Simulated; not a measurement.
# TeH, a composed functional: a self-consistent calculation at fixed positions

Program: an electronic-structure code (development build), plane waves with its own PAW datasets. The system is an isolated atom, molecule or cluster in a periodic box.

## Input

Lengths are in Å, energies in eV and positions fractional. Keys for the starting density, mixing and convergence are left out.

```yaml
crystal:
  lattice:
    - [11.314474, 0.0, 0.0]
    - [0.0, 11.314474, 0.0]
    - [0.0, 0.0, 11.314474]
  atoms:
    - { symbol: Te, position: [0.5, 0.5, 0.437669192], spin: 1.0 }
    - { symbol: H, position: [0.5, 0.5, 0.562330808], spin: 0.0 }
kpoints:
  mp_grid: { grid: [1, 1, 1], shift: [0.0, 0.0, 0.0] }
magnetization:
  spin_polarized: true
scf:
  occupations: { method: fermi_dirac }
hamiltonian:
  pseudopotentials: { kind: paw }
  xc:
    exchange: { pbe: { weight: 1.0, kappa: 0.735, mu: 0.1262 } }
    correlation: lyp
basis:
  ecutwfc: 420
```

## Result

- Free energy: -6902.5129 eV per cell, -3451.2564 eV per atom (its zero depends on the PAW datasets)
- Energy extrapolated to zero smearing: -6902.4423 eV per cell
- Valence electrons: 17
- k-points at the start of the run: 1
- Spin: collinear
- Total spin moment of the cell: about 1.0 μB

Electrons near each atom are the smooth valence density's integral over a sphere (radii in Å: Te 1.40, H 0.66). The spheres may overlap, only waves up to 11 Å⁻¹ are summed, and the values aren't ionic charges. The spin moments are the program's own, from other spheres that don't overlap.

| Atom | Electrons | Spin moment, μB |
|---|---|---|
| Te 1 | 14.26 | 0.03 |
| H 2 | 0.85 | 0.00 |

Long-wave Fourier components of the smooth valence density, as its integral over the cell times exp(-iG·r), in electrons:

| h k l | d, Å | Re | Im |
|---|---|---|---|
| 0 0 1 | 11.315 | -15.0 | -5.51 |
| 0 1 0 | 11.315 | -16.2 | 0.00 |
| 1 0 0 | 11.315 | -16.2 | 0.00 |
| 0 1 1 | 8.001 | 14.4 | 5.25 |
| 0 1 -1 | 8.001 | 14.4 | -5.25 |
| 1 0 1 | 8.001 | 14.4 | 5.25 |
| 1 0 -1 | 8.001 | 14.4 | -5.25 |
| 1 1 0 | 8.001 | 15.5 | 0.00 |
| 1 -1 0 | 8.001 | 15.5 | 0.00 |
| 1 1 1 | 6.532 | -13.7 | -5.01 |
| 1 1 -1 | 6.532 | -13.7 | 5.01 |
| 1 -1 1 | 6.532 | -13.7 | -5.01 |
| 1 -1 -1 | 6.532 | -13.7 | 5.01 |
| 0 0 2 | 5.657 | 10.2 | 8.94 |

This state isn't known to be the ground state.
